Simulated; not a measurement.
# MoFe2, PBE: a self-consistent calculation at fixed positions

Program: an electronic-structure code (development build), plane waves with its own PAW datasets. The cell is a known structure type with other elements put in, at an estimated volume. It was generated, and needn't be a real material.

## Input

Lengths are in Å, energies in eV and positions fractional. Keys for the starting density, mixing and convergence are left out.

```yaml
crystal:
  lattice:
    - [0.0, 0.0, 3.645574]
    - [2.628634, 0.0, 0.0]
    - [1.314317, 3.924462, -1.822787]
  atoms:
    - { symbol: Mo, position: [0.0, 0.0, 0.0] }
    - { symbol: Fe, position: [0.334, 0.666, 0.668] }
    - { symbol: Fe, position: [0.666, 0.334, 0.332] }
kpoints:
  mp_grid: { grid: [5, 7, 5], shift: [0.0, 0.0, 0.0] }
magnetization:
  spin_polarized: false
scf:
  occupations: { method: gaussian, width: 0.1871 }
  lower_state_search: "off"
hamiltonian:
  pseudopotentials: { kind: paw }
  xc: pbe
basis:
  ecutwfc: 420
```

## Result

- Free energy: -13916.2993 eV per cell, -4638.7664 eV per atom (its zero depends on the PAW datasets)
- Energy extrapolated to zero smearing: -13916.2487 eV per cell
- Valence electrons: 46
- k-points at the start of the run: 54
- Spin: not polarised

Electrons near each atom are the smooth valence density's integral over a sphere (radii in Å: Mo 1.40, Fe 1.40). The spheres may overlap, only waves up to 11 Å⁻¹ are summed, and the values aren't ionic charges.

| Atom | Electrons |
|---|---|
| Mo 1 | 12.98 |
| Fe 2 | 16.09 |
| Fe 3 | 16.09 |

Long-wave Fourier components of the smooth valence density, as the integral over the cell of the density times exp(-iG·r), in electrons:

| h k l | d, Å | Re | Im |
|---|---|---|---|
| 0 0 1 | 3.925 | -3.11 | 0.00 |
| 1 0 0 | 3.306 | -3.69 | 0.00 |
| 1 0 -1 | 3.306 | -3.69 | 0.00 |
| 0 1 0 | 2.493 | -4.07 | 0.00 |
| 0 1 1 | 2.493 | -4.07 | 0.00 |
| 1 1 0 | 2.132 | 22.6 | 0.00 |
| 1 -1 -1 | 2.132 | 22.6 | 0.00 |
| 1 0 1 | 2.126 | 22.5 | 0.00 |
| 1 0 -2 | 2.126 | 22.5 | 0.00 |
| 0 0 2 | 1.962 | -4.27 | 0.00 |
| 1 1 1 | 1.873 | -3.89 | 0.00 |
| 1 1 -1 | 1.873 | -3.89 | 0.00 |
| 1 -1 0 | 1.873 | -3.89 | 0.00 |
| 1 -1 -2 | 1.873 | -3.89 | 0.00 |

This state isn't known to be the ground state. Spin polarisation was switched off, and a magnetic state may lie much lower.
